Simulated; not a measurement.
# CrSe, PBE +U with spin-orbit coupling: a self-consistent calculation at fixed positions

Program: an electronic-structure code (development build), plane waves with its own PAW datasets. The cell is a known structure type with other elements put in, at an estimated volume, with no exact symmetry. It was generated, and needn't be a real material.

## Input

Lengths are in Å, energies in eV and positions fractional. Keys for the starting density, mixing and convergence are left out.

```yaml
crystal:
  lattice:
    - [0.0, 2.97929809, 2.97929809]
    - [2.97929809, 0.0, 2.97929809]
    - [2.97929809, 2.97929809, 0.0]
  atoms:
    - { symbol: Cr, position: [0.983928054, 0.982744072, 0.017752472] }
    - { symbol: Se, position: [0.236116795, 0.271361497, 0.262927157] }
kpoints:
  mp_grid: { grid: [5, 5, 5], shift: [0.0, 0.0, 0.0] }
magnetization:
  noncollinear: true
  spin_orbit: true
scf:
  occupations: { method: fermi_dirac, width: 0.0127 }
hamiltonian:
  pseudopotentials: { kind: paw_fr }
  xc: pbe
  hubbard:
    projectors: all-electron-ortho-atomic
    sites: [{ species: Cr, l: d, u_eff: 7.32 }]
basis:
  ecutwfc: 420
```

## Result

- Free energy: -8842.0199 eV per cell, -4421.0100 eV per atom (its zero depends on the PAW datasets)
- Energy extrapolated to zero smearing: -8842.0199 eV per cell
- Valence electrons: 30
- k-points at the start of the run: 63
- Spin: spinor wavefunctions, with every site's spin moment under 0.01 μB

Electrons near each atom are the smooth valence density's integral over a sphere (radii in Å: Cr 1.40, Se 1.40). The spheres may overlap, only waves up to 11 Å⁻¹ are summed, and the values aren't ionic charges.

| Atom | Electrons |
|---|---|
| Cr 1 | 12.89 |
| Se 2 | 15.25 |

Eigenvalues of the Hubbard occupation matrices (spin and orbital together):

- Cr 1 3d: 0.09 0.09 0.09 0.09 0.10 0.10 0.99 0.99 0.99 0.99

Long-wave Fourier components of the smooth valence density, as the integral over the cell of the density times exp(-iG·r), in electrons:

| h k l | d, Å | Re | Im |
|---|---|---|---|
| 0 0 1 | 3.440 | 8.97 | -13.0 |
| 0 1 0 | 3.440 | 8.35 | -10.8 |
| 1 0 0 | 3.440 | 11.0 | -10.9 |
| 1 1 1 | 3.440 | 11.5 | 12.8 |
| 0 1 1 | 2.979 | -1.31 | 2.30 |
| 1 0 1 | 2.979 | -1.56 | -0.17 |
| 1 1 0 | 2.979 | -1.75 | 2.45 |
| 0 1 -1 | 2.107 | 14.9 | 1.09 |
| 1 0 -1 | 2.107 | 14.9 | 2.84 |
| 1 1 2 | 2.107 | 15.0 | -1.79 |
| 1 2 1 | 2.107 | 14.7 | -0.68 |
| 1 -1 0 | 2.107 | 14.9 | 1.74 |
| 2 1 1 | 2.107 | 15.0 | 1.05 |
| 0 1 2 | 1.797 | 7.89 | 5.90 |

A later search on this cell and these settings reached a lower state, so the state above isn't the ground state.
